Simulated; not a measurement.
# Ni2Cr4O8, RPBE: a self-consistent calculation at fixed positions

Program: an electronic-structure code (development build), plane waves with its own PAW datasets. The cell is a slab in vacuum. It was generated, and needn't be a real material.

## Input

Lengths are in Å, energies in eV and positions fractional. Keys for the starting density, mixing and convergence are left out.

```yaml
crystal:
  lattice:
    - [5.92279, 0.0, 0.0]
    - [-0.027651, 5.84666, 0.0]
    - [0.0, 0.0, 16.645048]
  atoms:
    - { symbol: Ni, position: [0.176454, 0.582098, 0.094634] }
    - { symbol: Ni, position: [0.188514, 0.09822, 0.223687] }
    - { symbol: Cr, position: [0.417355, 0.061212, 0.029447] }
    - { symbol: Cr, position: [0.912918, 0.061722, 0.038558] }
    - { symbol: Cr, position: [0.685776, 0.306938, 0.172298] }
    - { symbol: Cr, position: [0.68312, 0.834899, 0.160209] }
    - { symbol: O, position: [0.180282, 0.270308, 0.028671] }
    - { symbol: O, position: [0.663736, 0.29125, 0.039851] }
    - { symbol: O, position: [0.452878, 0.590871, 0.163624] }
    - { symbol: O, position: [0.447615, 0.081328, 0.157896] }
    - { symbol: O, position: [0.19862, 0.82691, 0.029194] }
    - { symbol: O, position: [0.652434, 0.853537, 0.031278] }
    - { symbol: O, position: [0.910403, 0.568889, 0.151561] }
    - { symbol: O, position: [0.874215, 0.042937, 0.155233] }
kpoints:
  mp_grid: { grid: [3, 3, 1], shift: [0.5, 0.5, 0.0] }
magnetization:
  spin_polarized: false
scf:
  occupations: { method: fermi_dirac }
  lower_state_search: "off"
hamiltonian:
  pseudopotentials: { kind: paw }
  xc: rpbe
basis:
  ecutwfc: 420
```

## Result

- Free energy: -29763.2057 eV per cell, -2125.9433 eV per atom (its zero depends on the PAW datasets)
- Energy extrapolated to zero smearing: -29762.8390 eV per cell
- Valence electrons: 140
- k-points at the start of the run: 5
- Spin: not polarised

Electrons near each atom are the smooth valence density's integral over a sphere (radii in Å: Ni 1.38, Cr 1.40, O 0.95). The spheres may overlap, only waves up to 11 Å⁻¹ are summed, and the values aren't ionic charges.

| Atom | Electrons |
|---|---|
| Ni 1 | 18.02 |
| Ni 2 | 17.26 |
| Cr 3 | 14.23 |
| Cr 4 | 13.70 |
| Cr 5 | 13.59 |
| Cr 6 | 14.44 |
| O 7 | 5.63 |
| O 8 | 5.56 |
| O 9 | 5.57 |
| O 10 | 5.68 |
| O 11 | 5.65 |
| O 12 | 5.63 |
| O 13 | 5.61 |
| O 14 | 5.86 |

Long-wave Fourier components of the smooth valence density, as the integral over the cell of the density times exp(-iG·r), in electrons:

| h k l | d, Å | Re | Im |
|---|---|---|---|
| 0 0 1 | 16.645 | 94.8 | -81.7 |
| 0 0 2 | 8.322 | 13.2 | -85.5 |
| 1 0 0 | 5.923 | -0.45 | -4.82 |
| 0 1 0 | 5.847 | 27.6 | -11.8 |
| 1 0 1 | 5.580 | -1.39 | -1.96 |
| 1 0 -1 | 5.580 | -0.02 | -2.37 |
| 0 0 3 | 5.548 | -19.6 | -32.8 |
| 0 1 1 | 5.516 | 9.90 | -16.6 |
| 0 1 -1 | 5.516 | 24.8 | 8.01 |
| 1 0 2 | 4.825 | 5.76 | -2.73 |
| 1 0 -2 | 4.825 | -3.93 | -4.94 |
| 0 1 2 | 4.784 | 5.71 | -0.27 |
| 0 1 -2 | 4.784 | 4.61 | 7.85 |
| 1 -1 0 | 4.171 | -3.27 | 2.38 |

This state isn't known to be the ground state. Spin polarisation was switched off, and a magnetic state may lie much lower.
